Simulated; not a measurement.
# AgNTi3, a composed functional: a self-consistent calculation at fixed positions

Program: an electronic-structure code (development build), plane waves with its own PAW datasets. The cell is a known structure type with other elements put in, at an estimated volume. It was generated, and needn't be a real material.

## Input

Lengths are in Å, energies in eV and positions fractional. Keys for the starting density, mixing and convergence are left out.

```yaml
crystal:
  lattice:
    - [4.136049, 0.0, 0.0]
    - [0.0, 4.136049, 0.0]
    - [0.0, 0.0, 4.136049]
  atoms:
    - { symbol: Ag, position: [0.0, 0.0, 0.0] }
    - { symbol: "N", position: [0.5, 0.5, 0.5] }
    - { symbol: Ti, position: [0.0, 0.5, 0.5], spin: 1.0 }
    - { symbol: Ti, position: [0.5, 0.0, 0.5], spin: 1.0 }
    - { symbol: Ti, position: [0.5, 0.5, 0.0], spin: 1.0 }
kpoints:
  mp_grid: { grid: [4, 4, 4], shift: [0, 0, 0] }
magnetization:
  spin_polarized: true
scf:
  occupations: { method: fermi_dirac }
hamiltonian:
  pseudopotentials: { kind: paw }
  xc:
    exchange: pbe
    correlation: pbe
    exx: { coeff: 0.289, omega: 0.301 }
basis:
  ecutwfc: 420
```

## Result

- Free energy: -15479.0708 eV per cell, -3095.8142 eV per atom (its zero depends on the PAW datasets)
- Energy extrapolated to zero smearing: -15479.0323 eV per cell
- Valence electrons: 60
- k-points at the start of the run: 10
- Spin: collinear
- Total spin moment of the cell: about 0.5 μB

Electrons near each atom are the smooth valence density's integral over a sphere (radii in Å: Ag 1.40, N 1.02, Ti 1.40). The spheres may overlap, only waves up to 11 Å⁻¹ are summed, and the values aren't ionic charges. The spin moments are the program's own, from other spheres that don't overlap.

| Atom | Electrons | Spin moment, μB |
|---|---|---|
| Ag 1 | 18.34 | 0.02 |
| N 2 | 5.15 | -0.01 |
| Ti 3 | 11.10 | 0.09 |
| Ti 4 | 11.10 | 0.09 |
| Ti 5 | 11.10 | 0.09 |

Long-wave Fourier components of the smooth valence density, as its integral over the cell times exp(-iG·r), in electrons:

| h k l | d, Å | Re | Im |
|---|---|---|---|
| 0 0 1 | 4.136 | 2.20 | 0.00 |
| 0 1 0 | 4.136 | 2.20 | 0.00 |
| 1 0 0 | 4.136 | 2.20 | 0.00 |
| 0 1 1 | 2.925 | 8.68 | 0.00 |
| 0 1 -1 | 2.925 | 8.68 | 0.00 |
| 1 0 1 | 2.925 | 8.68 | 0.00 |
| 1 0 -1 | 2.925 | 8.68 | 0.00 |
| 1 1 0 | 2.925 | 8.68 | 0.00 |
| 1 -1 0 | 2.925 | 8.68 | 0.00 |
| 1 1 1 | 2.388 | 25.0 | 0.00 |
| 1 1 -1 | 2.388 | 25.0 | 0.00 |
| 1 -1 1 | 2.388 | 25.0 | 0.00 |
| 1 -1 -1 | 2.388 | 25.0 | 0.00 |
| 0 0 2 | 2.068 | 25.7 | 0.00 |

This state isn't known to be the ground state.
